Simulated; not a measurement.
# Cu4MgSb, a composed functional: a self-consistent calculation at fixed positions

Program: an electronic-structure code (development build), plane waves with its own PAW datasets. The cell is a known structure type with other elements put in, at an estimated volume. It was generated, and needn't be a real material.

## Input

Lengths are in Å, energies in eV and positions fractional. Keys for the starting density, mixing and convergence are left out.

```yaml
crystal:
  lattice:
    - [0.0, 3.57332, 3.57332]
    - [3.57332, 0.0, 3.57332]
    - [3.57332, 3.57332, 0.0]
  atoms:
    - { symbol: Cu, position: [0.625, 0.625, 0.625], spin: 1.0 }
    - { symbol: Cu, position: [0.125, 0.625, 0.625], spin: 1.0 }
    - { symbol: Cu, position: [0.625, 0.625, 0.125], spin: 1.0 }
    - { symbol: Cu, position: [0.625, 0.125, 0.625], spin: 1.0 }
    - { symbol: Mg, position: [0.0, 0.0, 0.0] }
    - { symbol: Sb, position: [0.25, 0.25, 0.25] }
kpoints:
  mp_grid: { grid: [3, 3, 3], shift: [0, 0, 0] }
magnetization:
  spin_polarized: true
scf:
  occupations: { method: fermi_dirac }
hamiltonian:
  pseudopotentials: { kind: paw }
  xc:
    exchange: pbe
    correlation: pbe
    exx: { coeff: 0.228, omega: 0.246 }
basis:
  ecutwfc: 420
```

## Result

The hybrid ran on the mesh above. Its free energy and density were then corrected to a 4×4×4 mesh, by adding the change that a PBE run showed between the two meshes.

- Free energy: -34910.1134 eV per cell, -5818.3522 eV per atom (its zero depends on the PAW datasets)
- Valence electrons: 101
- k-points at the start of the run: 4
- Spin: collinear, with every site's spin moment under 0.01 μB

Electrons near each atom are the smooth valence density's integral over a sphere (radii in Å: Cu 1.40, Mg 1.40, Sb 1.40). The spheres may overlap, only waves up to 11 Å⁻¹ are summed, and the values aren't ionic charges.

| Atom | Electrons |
|---|---|
| Cu 1 | 18.72 |
| Cu 2 | 18.72 |
| Cu 3 | 18.72 |
| Cu 4 | 18.72 |
| Mg 5 | 8.89 |
| Sb 6 | 13.05 |

Long-wave Fourier components of the smooth valence density, as its integral over the cell times exp(-iG·r), in electrons:

| h k l | d, Å | Re | Im |
|---|---|---|---|
| 0 0 1 | 4.126 | -15.2 | 12.2 |
| 0 1 0 | 4.126 | -15.2 | 12.2 |
| 1 0 0 | 4.126 | -15.2 | 12.2 |
| 1 1 1 | 4.126 | -15.2 | -12.2 |
| 0 1 1 | 3.573 | -2.51 | 0.00 |
| 1 0 1 | 3.573 | -2.51 | 0.00 |
| 1 1 0 | 3.573 | -2.51 | 0.00 |
| 0 1 -1 | 2.527 | 14.1 | 0.00 |
| 1 0 -1 | 2.527 | 14.1 | 0.00 |
| 1 1 2 | 2.527 | 14.1 | 0.00 |
| 1 2 1 | 2.527 | 14.1 | 0.00 |
| 1 -1 0 | 2.527 | 14.1 | 0.00 |
| 2 1 1 | 2.527 | 14.1 | 0.00 |
| 0 1 2 | 2.155 | 23.0 | 23.4 |

This state isn't known to be the ground state.
